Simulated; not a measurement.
# S8Pd2P2Na2, PBE: a self-consistent calculation at fixed positions

Program: an electronic-structure code (development build), plane waves with its own PAW datasets. The cell is disordered. It was generated, and needn't be a real material.

## Input

Lengths are in Å, energies in eV and positions fractional. Keys for the starting density, mixing and convergence are left out.

```yaml
crystal:
  lattice:
    - [7.622736, -0.044266, 1.982947]
    - [-0.310619, 9.032912, 0.059632]
    - [-0.12838, -1.018349, 5.042155]
  atoms:
    - { symbol: S, position: [0.521581, 0.842851, 0.045691] }
    - { symbol: S, position: [0.54568, 0.443934, 0.789837] }
    - { symbol: S, position: [0.255174, 0.64412, 0.102641] }
    - { symbol: S, position: [0.788821, 0.67282, 0.328151] }
    - { symbol: S, position: [0.860159, 0.774244, 0.814741] }
    - { symbol: S, position: [0.874305, 0.48839, 0.85042] }
    - { symbol: S, position: [0.441209, 0.727783, 0.502717] }
    - { symbol: S, position: [0.409189, 0.177685, 0.306119] }
    - { symbol: Pd, position: [0.228333, 0.466197, 0.540435] }
    - { symbol: Pd, position: [0.046793, 0.053738, 0.748448] }
    - { symbol: P, position: [0.036141, 0.886832, 0.202399] }
    - { symbol: P, position: [0.250593, 0.301566, 0.978269] }
    - { symbol: Na, position: [0.651865, 0.018928, 0.579835] }
    - { symbol: Na, position: [0.858119, 0.31129, 0.292955] }
kpoints:
  mp_grid: { grid: [3, 2, 4], shift: [0.0, 0.5, 0.5] }
magnetization:
  spin_polarized: false
scf:
  occupations: { method: fermi_dirac }
  lower_state_search: "off"
hamiltonian:
  pseudopotentials: { kind: paw }
  xc: pbe
basis:
  ecutwfc: 420
```

## Result

- Free energy: -25637.9556 eV per cell, -1831.2825 eV per atom (its zero depends on the PAW datasets)
- Energy extrapolated to zero smearing: -25637.7950 eV per cell
- Valence electrons: 112
- k-points at the start of the run: 12
- Spin: not polarised

Electrons near each atom are the smooth valence density's integral over a sphere (radii in Å: S 1.32, Pd 1.40, P 1.39, Na 1.40). The spheres may overlap, only waves up to 11 Å⁻¹ are summed, and the values aren't ionic charges.

| Atom | Electrons |
|---|---|
| S 1 | 4.89 |
| S 2 | 4.91 |
| S 3 | 4.88 |
| S 4 | 4.93 |
| S 5 | 4.93 |
| S 6 | 4.99 |
| S 7 | 4.89 |
| S 8 | 4.93 |
| Pd 9 | 16.85 |
| Pd 10 | 16.89 |
| P 11 | 3.86 |
| P 12 | 3.86 |
| Na 13 | 8.15 |
| Na 14 | 8.16 |

Long-wave Fourier components of the smooth valence density, as the integral over the cell of the density times exp(-iG·r), in electrons:

| h k l | d, Å | Re | Im |
|---|---|---|---|
| 0 1 0 | 8.873 | -4.42 | -2.21 |
| 1 0 0 | 7.677 | 11.2 | -8.26 |
| 1 1 0 | 5.822 | -0.04 | 5.06 |
| 1 -1 0 | 5.789 | 11.5 | 18.3 |
| 0 0 1 | 4.927 | -14.2 | 12.5 |
| 0 1 -1 | 4.696 | 3.43 | -2.75 |
| 1 0 1 | 4.638 | 6.78 | 14.6 |
| 1 -1 1 | 4.437 | -0.67 | 3.25 |
| 0 2 0 | 4.436 | 16.7 | 1.85 |
| 0 1 1 | 4.001 | 6.89 | 14.3 |
| 1 2 0 | 3.851 | 6.47 | -12.4 |
| 1 1 1 | 3.847 | 2.31 | -6.77 |
| 2 0 0 | 3.838 | -2.49 | -0.46 |
| 1 -2 0 | 3.832 | 10.9 | -7.37 |

This state isn't known to be the ground state.
